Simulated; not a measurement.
# GdH2, PBE: a self-consistent calculation at fixed positions

Program: an electronic-structure code (development build), plane waves with its own PAW datasets. The cell is strained, with displaced atoms. It was generated, and needn't be a real material.

## Input

Lengths are in Å, energies in eV and positions fractional. Keys for the starting density, mixing and convergence are left out.

```yaml
crystal:
  lattice:
    - [0.021946, 2.736563, 2.755003]
    - [2.759691, 0.063164, 2.713785]
    - [2.803126, 2.73878, 0.019729]
  atoms:
    - { symbol: Gd, position: [0.935942, 0.053917, 0.999976] }
    - { symbol: H, position: [0.264165, 0.205079, 0.264542] }
    - { symbol: H, position: [0.76443, 0.728594, 0.72641] }
kpoints:
  mp_grid: { grid: [6, 6, 6], shift: [0.5, 0.5, 0.0] }
magnetization:
  spin_polarized: false
scf:
  occupations: { method: fermi_dirac, width: 0.0379 }
  lower_state_search: "off"
hamiltonian:
  pseudopotentials: { kind: paw }
  xc: pbe
basis:
  ecutwfc: 420
```

## Result

- Free energy: -9358.2293 eV per cell, -3119.4098 eV per atom (its zero depends on the PAW datasets)
- Energy extrapolated to zero smearing: -9358.1739 eV per cell
- Valence electrons: 20
- k-points at the start of the run: 108
- Spin: not polarised

Electrons near each atom are the smooth valence density's integral over a sphere (radii in Å: Gd 1.40, H 0.66). The spheres may overlap, only waves up to 11 Å⁻¹ are summed, and the values aren't ionic charges.

| Atom | Electrons |
|---|---|
| Gd 1 | 15.82 |
| H 2 | 0.67 |
| H 3 | 0.68 |

Long-wave Fourier components of the smooth valence density, as the integral over the cell of the density times exp(-iG·r), in electrons:

| h k l | d, Å | Re | Im |
|---|---|---|---|
| 1 1 1 | 3.197 | 11.1 | 0.72 |
| 0 0 1 | 3.165 | 10.8 | 0.00 |
| 1 0 0 | 3.163 | 10.1 | 4.29 |
| 0 1 0 | 3.099 | 10.3 | -3.55 |
| 0 1 1 | 2.770 | 7.85 | -3.64 |
| 1 1 0 | 2.724 | 8.23 | 0.45 |
| 1 0 1 | 2.705 | 7.42 | 3.88 |
| 1 1 2 | 1.959 | 7.34 | 0.58 |
| 1 0 -1 | 1.950 | 6.80 | 2.39 |
| 2 1 1 | 1.941 | 6.60 | 2.91 |
| 1 2 1 | 1.934 | 6.94 | -1.40 |
| 1 -1 0 | 1.912 | 5.42 | 3.92 |
| 0 1 -1 | 1.898 | 6.62 | -1.88 |
| 0 1 2 | 1.675 | 4.63 | -1.57 |

A later search on this cell and these settings reached a state 1.9 meV per atom lower, so the state above isn't the ground state. Spin polarisation was switched off, and a magnetic state may lie much lower.
